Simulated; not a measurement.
# Zr2As2, a composed functional: a self-consistent calculation at fixed positions

Program: an electronic-structure code (development build), plane waves with its own PAW datasets. The cell is a known structure type with other elements put in, at an estimated volume. It was generated, and needn't be a real material.

## Input

Lengths are in Å, energies in eV and positions fractional. Keys for the starting density, mixing and convergence are left out.

```yaml
crystal:
  lattice:
    - [1.84571, 3.196861, 0.0]
    - [-1.84571, 3.196861, 0.0]
    - [0.0, 0.0, 5.73659]
  atoms:
    - { symbol: Zr, position: [0.0, 0.0, 0.0] }
    - { symbol: Zr, position: [0.0, 0.0, 0.5] }
    - { symbol: As, position: [0.33333, 0.33334, 0.25] }
    - { symbol: As, position: [0.66666, 0.66667, 0.75] }
kpoints:
  mp_grid: { grid: [6, 6, 3], shift: [0.0, 0.0, 0.5] }
magnetization:
  spin_polarized: false
scf:
  occupations: { method: fermi_dirac, width: 0.0353 }
  lower_state_search: "off"
hamiltonian:
  pseudopotentials: { kind: paw }
  xc:
    exchange: { pbe: { weight: 1.0, kappa: 1.101, mu: 0.197 } }
    correlation: pbe
basis:
  ecutwfc: 420
```

## Result

- Free energy: -18042.4436 eV per cell, -4510.6109 eV per atom (its zero depends on the PAW datasets)
- Energy extrapolated to zero smearing: -18042.4368 eV per cell
- Valence electrons: 54
- k-points at the start of the run: 14
- Spin: not polarised

Electrons near each atom are the smooth valence density's integral over a sphere (radii in Å: Zr 1.40, As 1.40). The spheres may overlap, only waves up to 11 Å⁻¹ are summed, and the values aren't ionic charges.

| Atom | Electrons |
|---|---|
| Zr 1 | 10.57 |
| Zr 2 | 10.57 |
| As 3 | 14.75 |
| As 4 | 14.75 |

Long-wave Fourier components of the smooth valence density, as its integral over the cell times exp(-iG·r), in electrons:

| h k l | d, Å | Re | Im |
|---|---|---|---|
| 0 1 0 | 3.197 | 2.36 | 0.00 |
| 1 0 0 | 3.197 | 2.36 | 0.00 |
| 1 1 0 | 3.197 | 2.36 | 0.00 |
| 0 0 2 | 2.868 | -8.55 | 0.00 |
| 0 1 1 | 2.792 | -16.6 | 0.00 |
| 0 1 -1 | 2.792 | 16.6 | 0.00 |
| 1 0 1 | 2.792 | -16.6 | 0.00 |
| 1 0 -1 | 2.792 | 16.6 | 0.00 |
| 1 1 1 | 2.792 | 16.6 | 0.00 |
| 1 1 -1 | 2.792 | -16.6 | 0.00 |
| 0 1 2 | 2.135 | 14.7 | 0.00 |
| 0 1 -2 | 2.135 | 14.7 | 0.00 |
| 1 0 2 | 2.135 | 14.7 | 0.00 |
| 1 0 -2 | 2.135 | 14.7 | 0.00 |

This state isn't known to be the ground state.
